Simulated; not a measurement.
# Ni2F4, r2SCAN: a self-consistent calculation at fixed positions

Program: an electronic-structure code (development build), plane waves with its own PAW datasets. The cell is a known structure type with other elements put in, at an estimated volume. It was generated, and needn't be a real material.

## Input

Lengths are in Å, energies in eV and positions fractional. Keys for the starting density, mixing and convergence are left out.

```yaml
crystal:
  lattice:
    - [4.74255363, 0.0, 0.0]
    - [0.0, 4.74255363, 0.0]
    - [0.0, 0.0, 3.11752558]
  atoms:
    - { symbol: Ni, position: [0.0, 0.0, 0.0], spin: 2.0 }
    - { symbol: Ni, position: [0.5, 0.5, 0.5], spin: -2.0 }
    - { symbol: F, position: [0.304, 0.304, 0.0] }
    - { symbol: F, position: [0.696, 0.696, 0.0] }
    - { symbol: F, position: [0.804, 0.196, 0.5] }
    - { symbol: F, position: [0.196, 0.804, 0.5] }
kpoints:
  mp_grid: { grid: [4, 4, 6], shift: [0.0, 0.0, 0.0] }
magnetization:
  spin_polarized: true
scf:
  occupations: { method: fermi_dirac }
hamiltonian:
  pseudopotentials: { kind: paw }
  xc: r2scan
basis:
  ecutwfc: 500
```

## Result

- Free energy: -14931.4540 eV per cell, -2488.5757 eV per atom (its zero depends on the PAW datasets)
- Energy extrapolated to zero smearing: -14931.4540 eV per cell
- Valence electrons: 64
- k-points at the start of the run: 28
- Spin: collinear
- Total spin moment of the cell: about 0.0 μB

Electrons near each atom are the smooth valence density's integral over a sphere (radii in Å: Ni 1.38, F 0.96). The spheres may overlap, only waves up to 11 Å⁻¹ are summed, and the values aren't ionic charges. The spin moments are the program's own, from other spheres that don't overlap.

| Atom | Electrons | Spin moment, μB |
|---|---|---|
| Ni 1 | 17.40 | 1.72 |
| Ni 2 | 17.40 | -1.72 |
| F 3 | 6.76 | -0.03 |
| F 4 | 6.76 | -0.03 |
| F 5 | 6.76 | 0.03 |
| F 6 | 6.76 | 0.03 |

Long-wave Fourier components of the smooth valence density, as its integral over the cell times exp(-iG·r), in electrons:

| h k l | d, Å | Re | Im |
|---|---|---|---|
| 1 1 0 | 3.353 | 30.5 | 0.00 |
| 1 -1 0 | 3.353 | 30.5 | 0.00 |
| 0 1 1 | 2.605 | 18.3 | 0.00 |
| 0 1 -1 | 2.605 | 18.3 | 0.00 |
| 1 0 1 | 2.605 | 18.3 | 0.00 |
| 1 0 -1 | 2.605 | 18.3 | 0.00 |
| 0 2 0 | 2.371 | 9.14 | 0.00 |
| 2 0 0 | 2.371 | 9.14 | 0.00 |
| 1 1 1 | 2.283 | -16.2 | 0.00 |
| 1 1 -1 | 2.283 | -16.2 | 0.00 |
| 1 -1 1 | 2.283 | 16.2 | 0.00 |
| 1 -1 -1 | 2.283 | 16.2 | 0.00 |
| 1 2 0 | 2.121 | 10.1 | 0.00 |
| 1 -2 0 | 2.121 | -10.1 | 0.00 |

This state isn't known to be the ground state.
